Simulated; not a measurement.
# K4O5Cs2Cr2, LDA: a self-consistent calculation at fixed positions

Program: an electronic-structure code (development build), plane waves with its own PAW datasets. The cell is a known structure type with other elements put in, at an estimated volume. It was generated, and needn't be a real material.

## Input

Lengths are in Å, energies in eV and positions fractional. Keys for the starting density, mixing and convergence are left out.

```yaml
crystal:
  lattice:
    - [3.55154006, 5.71589983, 0.0]
    - [3.55154006, -5.71589983, 0.0]
    - [0.21578378, 0.0, -7.02244953]
  atoms:
    - { symbol: K, position: [0.7781, 0.2219, 0.0] }
    - { symbol: K, position: [0.2219, 0.7781, 0.0] }
    - { symbol: O, position: [0.5715, 0.8597, 0.7742] }
    - { symbol: O, position: [0.1403, 0.4285, 0.2258] }
    - { symbol: O, position: [0.4285, 0.1403, 0.2258] }
    - { symbol: O, position: [0.8597, 0.5715, 0.7742] }
    - { symbol: Cs, position: [0.3285, 0.3285, 0.8064] }
    - { symbol: Cs, position: [0.6715, 0.6715, 0.1936] }
    - { symbol: Cr, position: [0.1931, 0.1931, 0.3183] }
    - { symbol: Cr, position: [0.8069, 0.8069, 0.6817] }
    - { symbol: O, position: [0.0, 0.0, 0.5] }
    - { symbol: K, position: [0.2455, 0.7545, 0.5] }
    - { symbol: K, position: [0.7545, 0.2455, 0.5] }
kpoints:
  mp_grid: { grid: [3, 3, 3], shift: [0.0, 0.0, 0.5] }
magnetization:
  spin_polarized: false
scf:
  occupations: { method: methfessel_paxton, width: 0.0713 }
  lower_state_search: "off"
hamiltonian:
  pseudopotentials: { kind: paw }
  xc: lda
basis:
  ecutwfc: 420
```

## Result

- Free energy: -26420.0750 eV per cell, -2032.3135 eV per atom (its zero depends on the PAW datasets)
- Energy extrapolated to zero smearing: -26420.0721 eV per cell
- Valence electrons: 112
- k-points at the start of the run: 10
- Spin: not polarised

Electrons near each atom are the smooth valence density's integral over a sphere (radii in Å: K 1.40, O 0.95, Cs 1.40, Cr 1.40). The spheres may overlap, only waves up to 11 Å⁻¹ are summed, and the values aren't ionic charges.

| Atom | Electrons |
|---|---|
| K 1 | 7.89 |
| K 2 | 7.89 |
| O 3 | 5.54 |
| O 4 | 5.54 |
| O 5 | 5.54 |
| O 6 | 5.54 |
| Cs 7 | 6.69 |
| Cs 8 | 6.69 |
| Cr 9 | 14.06 |
| Cr 10 | 14.06 |
| O 11 | 5.64 |
| K 12 | 7.86 |
| K 13 | 7.86 |

Long-wave Fourier components of the smooth valence density, as its integral over the cell times exp(-iG·r), in electrons:

| h k l | d, Å | Re | Im |
|---|---|---|---|
| 0 0 1 | 7.022 | -7.95 | 0.00 |
| 0 1 0 | 6.031 | 8.19 | 0.00 |
| 1 0 0 | 6.031 | 8.19 | 0.00 |
| 1 -1 0 | 5.716 | 9.26 | 0.00 |
| 0 1 1 | 4.636 | -32.6 | 0.00 |
| 1 0 1 | 4.636 | -32.6 | 0.00 |
| 0 1 -1 | 4.518 | 15.0 | 0.00 |
| 1 0 -1 | 4.518 | 15.0 | 0.00 |
| 1 -1 1 | 4.433 | -11.2 | 0.00 |
| 1 -1 -1 | 4.433 | -11.2 | 0.00 |
| 1 1 0 | 3.550 | -9.81 | 0.00 |
| 0 0 2 | 3.511 | -10.2 | 0.00 |
| 1 -2 0 | 3.358 | 5.64 | 0.00 |
| 2 -1 0 | 3.358 | 5.64 | 0.00 |

This state isn't known to be the ground state.
